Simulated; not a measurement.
# Li4H4Rh, r2SCAN: a self-consistent calculation at fixed positions

Program: an electronic-structure code (development build), plane waves with its own PAW datasets. The cell is strained, with displaced atoms. It was generated, and needn't be a real material.

## Input

Lengths are in Å, energies in eV and positions fractional. Keys for the starting density, mixing and convergence are left out.

```yaml
crystal:
  lattice:
    - [0.083074, -0.017684, 4.204051]
    - [3.251639, -3.097353, 2.179657]
    - [3.343454, 3.272242, -2.051644]
  atoms:
    - { symbol: Li, position: [0.246456, 0.178104, 0.616425] }
    - { symbol: Li, position: [0.405715, 0.394693, 0.176443] }
    - { symbol: Li, position: [0.79651, 0.814737, 0.398326] }
    - { symbol: Li, position: [0.624517, 0.588027, 0.823118] }
    - { symbol: H, position: [0.280984, 0.807578, 0.371191] }
    - { symbol: H, position: [0.063331, 0.659096, 0.787597] }
    - { symbol: H, position: [0.725142, 0.202588, 0.623295] }
    - { symbol: H, position: [0.909412, 0.356515, 0.201061] }
    - { symbol: Rh, position: [0.963227, 0.02435, 0.01767] }
kpoints:
  mp_grid: { grid: [5, 4, 4], shift: [0.0, 0.5, 0.0] }
magnetization:
  spin_polarized: false
scf:
  occupations: { method: cold, width: 0.0736 }
  lower_state_search: "off"
hamiltonian:
  pseudopotentials: { kind: paw }
  xc: r2scan
basis:
  ecutwfc: 500
```

## Result

- Free energy: -7302.7798 eV per cell, -811.4200 eV per atom (its zero depends on the PAW datasets)
- Energy extrapolated to zero smearing: -7302.7799 eV per cell
- Valence electrons: 33
- k-points at the start of the run: 40
- Spin: not polarised

Electrons near each atom are the smooth valence density's integral over a sphere (radii in Å: Li 1.40, H 0.66, Rh 1.40). The spheres may overlap, only waves up to 11 Å⁻¹ are summed, and the values aren't ionic charges.

| Atom | Electrons |
|---|---|
| Li 1 | 2.73 |
| Li 2 | 2.80 |
| Li 3 | 2.75 |
| Li 4 | 2.77 |
| H 5 | 0.64 |
| H 6 | 0.64 |
| H 7 | 0.63 |
| H 8 | 0.68 |
| Rh 9 | 16.24 |

Long-wave Fourier components of the smooth valence density, as its integral over the cell times exp(-iG·r), in electrons:

| h k l | d, Å | Re | Im |
|---|---|---|---|
| 0 0 1 | 4.698 | 11.8 | -1.40 |
| 0 1 0 | 4.450 | 11.4 | -2.26 |
| 1 1 0 | 3.607 | 11.1 | 1.24 |
| 1 1 -1 | 3.519 | 11.0 | 2.37 |
| 1 0 0 | 3.487 | 10.2 | 3.12 |
| 1 0 -1 | 3.480 | 10.1 | 4.14 |
| 0 1 1 | 3.292 | 7.99 | -3.30 |
| 0 1 -1 | 3.172 | 7.96 | -0.68 |
| 1 1 1 | 2.472 | 13.0 | -1.03 |
| 1 2 0 | 2.408 | 6.74 | -0.47 |
| 1 0 1 | 2.407 | 7.18 | 1.11 |
| 1 0 -2 | 2.401 | 11.8 | 3.33 |
| 1 1 -2 | 2.389 | 6.37 | 2.62 |
| 1 2 -1 | 2.358 | 12.7 | 0.33 |

This state isn't known to be the ground state.
